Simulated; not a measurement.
# Ru10Sb4, r2SCAN: a self-consistent calculation at fixed positions

Program: an electronic-structure code (development build), plane waves with its own PAW datasets. The cell is a known structure type with other elements put in, then strained and with its atoms displaced. It was generated, and needn't be a real material.

## Input

Lengths are in Å, energies in eV and positions fractional. Keys for the starting density, mixing and convergence are left out.

```yaml
crystal:
  lattice:
    - [0.127504, 5.782141, 0.100758]
    - [6.500522, -2.738996, -0.205014]
    - [3.860005, 2.875206, -5.74075]
  atoms:
    - { symbol: Ru, position: [0.26013, 0.79724, 0.746073] }
    - { symbol: Ru, position: [0.213422, 0.193476, 0.263846] }
    - { symbol: Sb, position: [0.808426, 0.212889, 0.584482] }
    - { symbol: Sb, position: [0.201632, 0.823075, 0.390685] }
    - { symbol: Sb, position: [0.721328, 0.607274, 0.15978] }
    - { symbol: Sb, position: [0.280649, 0.39745, 0.860469] }
    - { symbol: Ru, position: [0.780613, 0.788026, 0.741716] }
    - { symbol: Ru, position: [0.730471, 0.222528, 0.252043] }
    - { symbol: Ru, position: [0.21979, 0.565936, 0.149129] }
    - { symbol: Ru, position: [0.789147, 0.427369, 0.846481] }
    - { symbol: Ru, position: [0.731371, 0.97462, 0.018082] }
    - { symbol: Ru, position: [0.299459, 0.193074, 0.606183] }
    - { symbol: Ru, position: [0.68234, 0.773051, 0.41854] }
    - { symbol: Ru, position: [0.239358, 0.99246, 0.007025] }
kpoints:
  mp_grid: { grid: [4, 4, 3], shift: [0.5, 0.0, 0.5] }
magnetization:
  spin_polarized: false
scf:
  occupations: { method: fermi_dirac }
  lower_state_search: "off"
hamiltonian:
  pseudopotentials: { kind: paw }
  xc: r2scan
basis:
  ecutwfc: 500
```

## Result

- Free energy: -84899.1761 eV per cell, -6064.2269 eV per atom (its zero depends on the PAW datasets)
- Energy extrapolated to zero smearing: -84898.9303 eV per cell
- Valence electrons: 220
- k-points at the start of the run: 24
- Spin: not polarised

Electrons near each atom are the smooth valence density's integral over a sphere (radii in Å: Ru 1.40, Sb 1.40). The spheres may overlap, only waves up to 11 Å⁻¹ are summed, and the values aren't ionic charges.

| Atom | Electrons |
|---|---|
| Ru 1 | 15.40 |
| Ru 2 | 15.58 |
| Sb 3 | 13.38 |
| Sb 4 | 13.54 |
| Sb 5 | 13.63 |
| Sb 6 | 13.52 |
| Ru 7 | 15.49 |
| Ru 8 | 15.42 |
| Ru 9 | 15.48 |
| Ru 10 | 15.37 |
| Ru 11 | 15.44 |
| Ru 12 | 15.31 |
| Ru 13 | 15.31 |
| Ru 14 | 15.49 |

Long-wave Fourier components of the smooth valence density, as its integral over the cell times exp(-iG·r), in electrons:

| h k l | d, Å | Re | Im |
|---|---|---|---|
| 0 1 1 | 5.959 | -14.9 | 0.91 |
| 0 0 1 | 5.697 | 12.4 | -2.74 |
| 0 1 0 | 5.399 | 12.1 | 2.43 |
| 1 0 1 | 5.249 | 1.37 | -1.37 |
| 1 -1 0 | 5.146 | 6.00 | -5.13 |
| 1 0 0 | 4.363 | 1.96 | -0.90 |
| 1 -1 1 | 4.136 | 4.21 | 2.36 |
| 1 -1 -1 | 3.565 | -7.04 | 2.01 |
| 1 0 2 | 3.499 | -3.70 | 2.03 |
| 1 1 1 | 3.477 | -2.85 | 3.48 |
| 0 1 2 | 3.458 | 12.7 | -2.40 |
| 1 1 2 | 3.312 | 4.87 | 3.65 |
| 1 -2 0 | 3.304 | 1.45 | -9.61 |
| 0 2 1 | 3.259 | 23.2 | 3.58 |

This state isn't known to be the ground state.
